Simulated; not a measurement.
# Na2Y2Ag2, r2SCAN: a self-consistent calculation at fixed positions

Program: an electronic-structure code (development build), plane waves with its own PAW datasets. The cell is a known structure type with other elements put in, at an estimated volume. It was generated, and needn't be a real material.

## Input

Lengths are in Å, energies in eV and positions fractional. Keys for the starting density, mixing and convergence are left out.

```yaml
crystal:
  lattice:
    - [4.662003, 0.0, 0.0]
    - [-2.331001, 4.037415, 0.0]
    - [0.0, 0.0, 7.274132]
  atoms:
    - { symbol: Na, position: [0.3333, 0.6667, 0.279] }
    - { symbol: Na, position: [0.6666, 0.3333, 0.779] }
    - { symbol: "Y", position: [0.0, 0.0, 0.0] }
    - { symbol: "Y", position: [0.0, 0.0, 0.5] }
    - { symbol: Ag, position: [0.3333, 0.6667, 0.685] }
    - { symbol: Ag, position: [0.6666, 0.3333, 0.185] }
kpoints:
  mp_grid: { grid: [5, 5, 3], shift: [0.0, 0.0, 0.5] }
magnetization:
  spin_polarized: false
scf:
  occupations: { method: cold, width: 0.0116 }
  lower_state_search: "off"
hamiltonian:
  pseudopotentials: { kind: paw }
  xc: r2scan
basis:
  ecutwfc: 500
```

## Result

- Free energy: -25903.3611 eV per cell, -4317.2268 eV per atom (its zero depends on the PAW datasets)
- Energy extrapolated to zero smearing: -25903.3609 eV per cell
- Valence electrons: 78
- k-points at the start of the run: 24
- Spin: not polarised

Electrons near each atom are the smooth valence density's integral over a sphere (radii in Å: Na 1.40, Y 1.40, Ag 1.40). The spheres may overlap, only waves up to 11 Å⁻¹ are summed, and the values aren't ionic charges.

| Atom | Electrons |
|---|---|
| Na 1 | 8.58 |
| Na 2 | 8.58 |
| Y 3 | 8.81 |
| Y 4 | 8.81 |
| Ag 5 | 18.19 |
| Ag 6 | 18.19 |

Long-wave Fourier components of the smooth valence density, as its integral over the cell times exp(-iG·r), in electrons:

| h k l | d, Å | Re | Im |
|---|---|---|---|
| 0 1 0 | 4.037 | -8.63 | 0.00 |
| 1 0 0 | 4.037 | -8.64 | -0.01 |
| 1 -1 0 | 4.037 | -8.64 | -0.01 |
| 0 0 2 | 3.637 | -20.3 | -15.8 |
| 0 1 1 | 3.530 | -10.2 | -11.9 |
| 0 1 -1 | 3.530 | 10.2 | -11.9 |
| 1 0 1 | 3.530 | 10.2 | 11.9 |
| 1 0 -1 | 3.530 | -10.3 | 11.9 |
| 1 -1 1 | 3.530 | -10.2 | -11.9 |
| 1 -1 -1 | 3.530 | 10.3 | -11.9 |
| 0 1 2 | 2.702 | 22.9 | 6.18 |
| 0 1 -2 | 2.702 | 22.9 | -6.18 |
| 1 0 2 | 2.702 | 22.9 | 6.19 |
| 1 0 -2 | 2.702 | 22.9 | -6.18 |

This state isn't known to be the ground state.
